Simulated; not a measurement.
# NiN2, r2SCAN0: a self-consistent calculation at fixed positions

Program: an electronic-structure code (development build), plane waves with its own PAW datasets. The cell is a known structure type with other elements put in, at an estimated volume. It was generated, and needn't be a real material.

## Input

Lengths are in Å, energies in eV and positions fractional. Keys for the starting density, mixing and convergence are left out.

```yaml
crystal:
  lattice:
    - [0.0, 2.35741979, 2.35741979]
    - [2.35741979, 0.0, 2.35741979]
    - [2.35741979, 2.35741979, 0.0]
  atoms:
    - { symbol: Ni, position: [0.0, 0.0, 0.0], spin: 2.0 }
    - { symbol: "N", position: [0.25, 0.25, 0.25] }
    - { symbol: "N", position: [0.75, 0.75, 0.75] }
kpoints:
  mp_grid: { grid: [7, 7, 7], shift: [0, 0, 0] }
magnetization:
  spin_polarized: true
scf:
  occupations: { method: methfessel_paxton, width: 0.2224 }
hamiltonian:
  pseudopotentials: { kind: paw }
  xc: r2scan0
basis:
  ecutwfc: 500
```

## Result

- Free energy: -6605.7607 eV per cell, -2201.9202 eV per atom (its zero depends on the PAW datasets)
- Energy extrapolated to zero smearing: -6605.7612 eV per cell
- Valence electrons: 28
- k-points at the start of the run: 20
- Spin: collinear
- Total spin moment of the cell: about 0.3 μB

Electrons near each atom are the smooth valence density's integral over a sphere (radii in Å: Ni 1.38, N 1.02). The spheres may overlap, only waves up to 11 Å⁻¹ are summed, and the values aren't ionic charges. The spin moments are the program's own, from other spheres that don't overlap.

| Atom | Electrons | Spin moment, μB |
|---|---|---|
| Ni 1 | 18.43 | 1.49 |
| N 2 | 4.65 | -0.53 |
| N 3 | 4.65 | -0.53 |

Long-wave Fourier components of the smooth valence density, as its integral over the cell times exp(-iG·r), in electrons:

| h k l | d, Å | Re | Im |
|---|---|---|---|
| 0 0 1 | 2.722 | 12.8 | 0.00 |
| 0 1 0 | 2.722 | 12.8 | 0.00 |
| 1 0 0 | 2.722 | 12.8 | 0.00 |
| 1 1 1 | 2.722 | 12.8 | 0.00 |
| 0 1 1 | 2.357 | 6.62 | 0.00 |
| 1 0 1 | 2.357 | 6.62 | 0.00 |
| 1 1 0 | 2.357 | 6.62 | 0.00 |
| 1 2 1 | 1.667 | 11.5 | 0.00 |
| 2 1 1 | 1.667 | 11.5 | 0.00 |
| 0 1 -1 | 1.667 | 11.5 | 0.00 |
| 1 0 -1 | 1.667 | 11.5 | 0.00 |
| 1 1 2 | 1.667 | 11.5 | 0.00 |
| 1 -1 0 | 1.667 | 11.5 | 0.00 |
| 0 1 2 | 1.422 | 7.23 | 0.00 |

This state isn't known to be the ground state.
